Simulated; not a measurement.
# F6Br2, a composed functional: a self-consistent calculation at fixed positions

Program: an electronic-structure code (development build), plane waves with its own PAW datasets. The cell is a known structure type with other elements put in, at an estimated volume, with no exact symmetry. It was generated, and needn't be a real material.

## Input

Lengths are in Å, energies in eV and positions fractional. Keys for the starting density, mixing and convergence are left out.

```yaml
crystal:
  lattice:
    - [2.52076578, 3.37874556, -0.03567141]
    - [2.62080742, -3.4515343, 0.07853976]
    - [-0.05342558, 0.10356401, -6.92702842]
  atoms:
    - { symbol: F, position: [0.114276, 0.874901, 0.028737] }
    - { symbol: F, position: [0.870308, 0.116197, 0.522114] }
    - { symbol: F, position: [0.563076, 0.433362, 0.787172] }
    - { symbol: F, position: [0.429666, 0.534523, 0.281484] }
    - { symbol: F, position: [0.242507, 0.759189, 0.695752] }
    - { symbol: F, position: [0.754321, 0.24339, 0.191308] }
    - { symbol: Br, position: [0.336326, 0.655131, 0.927116] }
    - { symbol: Br, position: [0.65352, 0.346203, 0.436599] }
kpoints:
  mp_grid: { grid: [5, 4, 3], shift: [0.5, 0.5, 0.5] }
magnetization:
  spin_polarized: false
scf:
  occupations: { method: gaussian, width: 0.2598 }
  lower_state_search: "off"
hamiltonian:
  pseudopotentials: { kind: paw }
  xc: { exchange: rpbe, correlation: lda }
basis:
  ecutwfc: 420
```

## Result

- Free energy: -10564.3233 eV per cell, -1320.5404 eV per atom (its zero depends on the PAW datasets)
- Energy extrapolated to zero smearing: -10564.3233 eV per cell
- Valence electrons: 56
- k-points at the start of the run: 30
- Spin: not polarised

Electrons near each atom are the smooth valence density's integral over a sphere (radii in Å: F 0.96, Br 1.40). The spheres may overlap, only waves up to 11 Å⁻¹ are summed, and the values aren't ionic charges.

| Atom | Electrons |
|---|---|
| F 1 | 6.83 |
| F 2 | 6.82 |
| F 3 | 6.78 |
| F 4 | 6.77 |
| F 5 | 6.72 |
| F 6 | 6.69 |
| Br 7 | 7.66 |
| Br 8 | 7.42 |

Long-wave Fourier components of the smooth valence density, as its integral over the cell times exp(-iG·r), in electrons:

| h k l | d, Å | Re | Im |
|---|---|---|---|
| 0 0 1 | 6.924 | 0.24 | 0.01 |
| 0 1 0 | 4.163 | -6.62 | -0.94 |
| 1 0 0 | 4.051 | -6.15 | 0.05 |
| 0 1 -1 | 3.619 | 8.05 | 7.87 |
| 0 1 1 | 3.519 | -8.54 | 8.20 |
| 1 0 1 | 3.506 | 7.47 | -8.02 |
| 1 0 -1 | 3.486 | -6.81 | -7.56 |
| 0 0 2 | 3.462 | -3.98 | -1.41 |
| 1 -1 0 | 3.413 | -4.69 | -0.95 |
| 1 -1 1 | 3.100 | 4.26 | -8.15 |
| 1 -1 -1 | 3.024 | -4.38 | -6.56 |
| 0 1 -2 | 2.704 | 13.4 | 9.13 |
| 1 0 2 | 2.640 | 13.7 | -7.04 |
| 1 0 -2 | 2.623 | 13.2 | 8.90 |

This state isn't known to be the ground state.
